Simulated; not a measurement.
# Pd2BGeTe4, HSE06: a self-consistent calculation at fixed positions

Program: an electronic-structure code (development build), plane waves with its own PAW datasets. The cell is a known structure type with other elements put in, at an estimated volume. It was generated, and needn't be a real material.

## Input

Lengths are in Å, energies in eV and positions fractional. Keys for the starting density, mixing and convergence are left out.

```yaml
crystal:
  lattice:
    - [-3.988987, 3.988987, 3.306979]
    - [3.988987, -3.988987, 3.306979]
    - [3.988987, 3.988987, -3.306979]
  atoms:
    - { symbol: Pd, position: [0.5, 0.0, 0.5] }
    - { symbol: Pd, position: [0.0, 0.5, 0.5] }
    - { symbol: B, position: [0.5, 0.5, 0.0] }
    - { symbol: Ge, position: [0.0, 0.0, 0.0] }
    - { symbol: Te, position: [0.40448, 0.40448, 0.34576] }
    - { symbol: Te, position: [0.59552, 0.94128, 0.0] }
    - { symbol: Te, position: [0.05872, 0.05872, 0.65424] }
    - { symbol: Te, position: [0.94128, 0.59552, 0.0] }
kpoints:
  mp_grid: { grid: [2, 2, 2], shift: [0, 0, 0] }
magnetization:
  spin_polarized: false
scf:
  occupations: { method: gaussian, width: 0.0285 }
hamiltonian:
  pseudopotentials: { kind: paw }
  xc: hse06
basis:
  ecutwfc: 420
```

## Result

The hybrid ran on the mesh above. Its free energy and density were then corrected to a 4×4×3 mesh, by adding the change that a PBE run showed between the two meshes.

- Free energy: -46335.4593 eV per cell, -5791.9324 eV per atom (its zero depends on the PAW datasets)
- Valence electrons: 117
- k-points at the start of the run: 4
- Spin: not polarised

Electrons near each atom are the smooth valence density's integral over a sphere (radii in Å: Pd 1.40, B 1.15, Ge 1.40, Te 1.40). The spheres may overlap, only waves up to 11 Å⁻¹ are summed, and the values aren't ionic charges.

| Atom | Electrons |
|---|---|
| Pd 1 | 16.95 |
| Pd 2 | 16.95 |
| B 3 | 2.12 |
| Ge 4 | 13.28 |
| Te 5 | 14.03 |
| Te 6 | 14.03 |
| Te 7 | 14.04 |
| Te 8 | 14.03 |

Long-wave Fourier components of the smooth valence density, as its integral over the cell times exp(-iG·r), in electrons:

| h k l | d, Å | Re | Im |
|---|---|---|---|
| 0 0 1 | 5.641 | -5.49 | 0.00 |
| 1 -1 0 | 5.641 | -5.46 | 0.00 |
| 0 1 0 | 5.092 | 12.5 | 0.00 |
| 0 1 -1 | 5.092 | 12.5 | 0.00 |
| 1 0 0 | 5.092 | 12.5 | 0.00 |
| 1 0 -1 | 5.092 | 12.5 | 0.00 |
| 1 -1 1 | 3.989 | 14.9 | 0.00 |
| 1 -1 -1 | 3.989 | 14.9 | 0.00 |
| 1 1 -1 | 3.307 | -2.85 | 0.00 |
| 2 -1 -1 | 3.140 | 7.40 | -28.2 |
| 0 1 1 | 3.140 | 7.40 | 28.2 |
| 0 1 -2 | 3.140 | 7.40 | 28.2 |
| 1 0 1 | 3.140 | 7.40 | 28.2 |
| 1 0 -2 | 3.140 | 7.40 | 28.2 |

This state isn't known to be the ground state.
